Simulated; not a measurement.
# KI, r2SCAN: a self-consistent calculation at fixed positions

Program: an electronic-structure code (development build), plane waves with its own PAW datasets. The cell is a known structure type with other elements put in, at an estimated volume. It was generated, and needn't be a real material.

## Input

Lengths are in Å, energies in eV and positions fractional. Keys for the starting density, mixing and convergence are left out.

```yaml
crystal:
  lattice:
    - [0.0, 3.432322, 3.432322]
    - [3.432322, 0.0, 3.432322]
    - [3.432322, 3.432322, 0.0]
  atoms:
    - { symbol: K, position: [0.0, 0.0, 0.0] }
    - { symbol: I, position: [0.5, 0.5, 0.5] }
kpoints:
  mp_grid: { grid: [5, 5, 5], shift: [0.0, 0.0, 0.0] }
magnetization:
  spin_polarized: false
scf:
  occupations: { method: gaussian, width: 0.0271 }
  lower_state_search: "off"
hamiltonian:
  pseudopotentials: { kind: paw }
  xc: r2scan
basis:
  ecutwfc: 500
```

## Result

- Free energy: -9073.8849 eV per cell, -4536.9425 eV per atom (its zero depends on the PAW datasets)
- Energy extrapolated to zero smearing: -9073.8849 eV per cell
- Valence electrons: 26
- k-points at the start of the run: 10
- Spin: not polarised

Electrons near each atom are the smooth valence density's integral over a sphere (radii in Å: K 1.40, I 1.40). The spheres may overlap, only waves up to 11 Å⁻¹ are summed, and the values aren't ionic charges.

| Atom | Electrons |
|---|---|
| K 1 | 7.84 |
| I 2 | 15.17 |

Long-wave Fourier components of the smooth valence density, as its integral over the cell times exp(-iG·r), in electrons:

| h k l | d, Å | Re | Im |
|---|---|---|---|
| 0 0 1 | 3.963 | -6.27 | 0.00 |
| 0 1 0 | 3.963 | -6.27 | 0.00 |
| 1 0 0 | 3.963 | -6.27 | 0.00 |
| 1 1 1 | 3.963 | -6.27 | 0.00 |
| 0 1 1 | 3.432 | 16.9 | 0.00 |
| 1 0 1 | 3.432 | 16.9 | 0.00 |
| 1 1 0 | 3.432 | 16.9 | 0.00 |
| 1 2 1 | 2.427 | 12.2 | 0.00 |
| 2 1 1 | 2.427 | 12.2 | 0.00 |
| 0 1 -1 | 2.427 | 12.2 | 0.00 |
| 1 0 -1 | 2.427 | 12.2 | 0.00 |
| 1 1 2 | 2.427 | 12.2 | 0.00 |
| 1 -1 0 | 2.427 | 12.2 | 0.00 |
| 0 1 2 | 2.070 | -3.57 | 0.00 |

This state isn't known to be the ground state.
